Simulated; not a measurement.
# Pd5Sm, PBE: a self-consistent calculation at fixed positions

Program: an electronic-structure code (development build), plane waves with its own PAW datasets. The cell is a known structure type with other elements put in, then strained and with its atoms displaced. It was generated, and needn't be a real material.

## Input

Lengths are in Å, energies in eV and positions fractional. Keys for the starting density, mixing and convergence are left out.

```yaml
crystal:
  lattice:
    - [2.624745, 4.551771, -0.023083]
    - [-2.626309, 4.552674, -0.014364]
    - [-0.007269, -0.018024, 4.375868]
  atoms:
    - { symbol: Pd, position: [0.556123, 0.502481, 0.49283] }
    - { symbol: Pd, position: [0.473204, 0.997239, 0.525041] }
    - { symbol: Pd, position: [0.975701, 0.487681, 0.465226] }
    - { symbol: Sm, position: [0.029391, 0.976641, 0.955725] }
    - { symbol: Pd, position: [0.372323, 0.297684, 0.00613] }
    - { symbol: Pd, position: [0.686427, 0.673398, 0.996308] }
kpoints:
  mp_grid: { grid: [4, 4, 4], shift: [0.5, 0.5, 0.5] }
magnetization:
  spin_polarized: false
scf:
  occupations: { method: cold, width: 0.0346 }
  lower_state_search: "off"
hamiltonian:
  pseudopotentials: { kind: paw }
  xc: pbe
basis:
  ecutwfc: 420
```

## Result

- Free energy: -43104.3928 eV per cell, -7184.0655 eV per atom (its zero depends on the PAW datasets)
- Energy extrapolated to zero smearing: -43104.3942 eV per cell
- Valence electrons: 106
- k-points at the start of the run: 32
- Spin: not polarised

Electrons near each atom are the smooth valence density's integral over a sphere (radii in Å: Pd 1.40, Sm 1.40). The spheres may overlap, only waves up to 11 Å⁻¹ are summed, and the values aren't ionic charges.

| Atom | Electrons |
|---|---|
| Pd 1 | 17.76 |
| Pd 2 | 17.59 |
| Pd 3 | 17.75 |
| Sm 4 | 13.64 |
| Pd 5 | 17.39 |
| Pd 6 | 17.59 |

Long-wave Fourier components of the smooth valence density, as its integral over the cell times exp(-iG·r), in electrons:

| h k l | d, Å | Re | Im |
|---|---|---|---|
| 1 1 0 | 4.552 | -19.9 | -10.3 |
| 0 1 0 | 4.549 | -14.3 | 0.03 |
| 1 0 0 | 4.548 | -18.3 | 5.65 |
| 0 0 1 | 4.376 | -2.82 | 1.44 |
| 1 1 -1 | 3.168 | 6.87 | 7.50 |
| 1 0 -1 | 3.164 | 6.12 | -1.84 |
| 0 1 -1 | 3.156 | 12.6 | -6.59 |
| 0 1 1 | 3.152 | 10.0 | 8.46 |
| 1 0 1 | 3.142 | 7.62 | -4.38 |
| 1 1 1 | 3.142 | 7.39 | 12.9 |
| 1 2 0 | 2.628 | 17.7 | 5.68 |
| 2 1 0 | 2.627 | 19.4 | -0.78 |
| 1 -1 0 | 2.626 | 15.7 | -13.7 |
| 2 2 0 | 2.276 | 22.4 | 1.90 |

This state isn't known to be the ground state.
